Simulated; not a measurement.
# Fe2Rb2S4, r2SCAN +U: a self-consistent calculation at fixed positions

Program: an electronic-structure code (development build), plane waves with its own PAW datasets. The cell matches entry 1008341 of the Crystallography Open Database, at 1.049 times its volume per atom.

## Input

Lengths are in Å, energies in eV and positions fractional. Keys for the starting density, mixing and convergence are left out.

```yaml
crystal:
  lattice:
    - [3.68121727, 5.97632541, 0.0]
    - [3.68121727, -5.97632541, 0.0]
    - [2.07660286, 0.0, -5.13977196]
  atoms:
    - { symbol: Fe, position: [0.0, 0.0, 0.75] }
    - { symbol: Fe, position: [0.0, 0.0, 0.25] }
    - { symbol: Rb, position: [0.355, 0.645, 0.75] }
    - { symbol: Rb, position: [0.645, 0.355, 0.25] }
    - { symbol: S, position: [0.312, 0.106, 0.9] }
    - { symbol: S, position: [0.894, 0.688, 0.6] }
    - { symbol: S, position: [0.688, 0.894, 0.1] }
    - { symbol: S, position: [0.106, 0.312, 0.4] }
kpoints:
  mp_grid: { grid: [3, 3, 4], shift: [0.5, 0.5, 0.5] }
magnetization:
  spin_polarized: true
scf:
  occupations: { method: fermi_dirac, width: 0.0106 }
hamiltonian:
  pseudopotentials: { kind: paw }
  xc: r2scan
  hubbard:
    projectors: all-electron-ortho-atomic
    sites: [{ species: Fe, l: d, u_eff: 3.92 }]
basis:
  ecutwfc: 500
```

## Result

- Free energy: -19155.3237 eV per cell, -2394.4155 eV per atom (its zero depends on the PAW datasets)
- Energy extrapolated to zero smearing: -19155.3237 eV per cell
- Valence electrons: 74
- k-points at the start of the run: 18 (the crystal's symmetry wasn't imposed)
- Spin: collinear
- Total spin moment of the cell: about 0.0 μB

Electrons near each atom are the smooth valence density's integral over a sphere (radii in Å: Fe 1.40, Rb 1.40, S 1.32). The spheres may overlap, only waves up to 11 Å⁻¹ are summed, and the values aren't ionic charges. The spin moments are the program's own, from other spheres that don't overlap.

| Atom | Electrons | Spin moment, μB |
|---|---|---|
| Fe 1 | 15.35 | -3.76 |
| Fe 2 | 15.35 | 3.76 |
| Rb 3 | 7.45 | 0.00 |
| Rb 4 | 7.45 | 0.00 |
| S 5 | 5.34 | 0.00 |
| S 6 | 5.34 | 0.00 |
| S 7 | 5.34 | 0.00 |
| S 8 | 5.34 | 0.00 |

Long-wave Fourier components of the smooth valence density, as its integral over the cell times exp(-iG·r), in electrons:

| h k l | d, Å | Re | Im |
|---|---|---|---|
| 1 -1 0 | 5.976 | 30.6 | 0.00 |
| 1 0 0 | 5.928 | 24.0 | 0.00 |
| 0 1 0 | 5.928 | 24.0 | 0.00 |
| 0 1 1 | 4.716 | -3.07 | 0.00 |
| 1 0 1 | 4.716 | 3.07 | 0.00 |
| 1 -1 1 | 3.897 | -2.03 | 0.00 |
| 1 -1 -1 | 3.897 | 2.03 | 0.00 |
| 2 -1 0 | 3.441 | 31.6 | 0.00 |
| 1 -2 0 | 3.441 | 31.6 | 0.00 |
| 1 1 0 | 3.413 | 22.5 | 0.00 |
| 1 0 -1 | 3.377 | -14.8 | 0.00 |
| 0 1 -1 | 3.377 | 14.8 | 0.00 |
| 2 -1 1 | 3.147 | -3.22 | 0.00 |
| 1 -2 -1 | 3.147 | 3.22 | 0.00 |

This state isn't known to be the ground state.
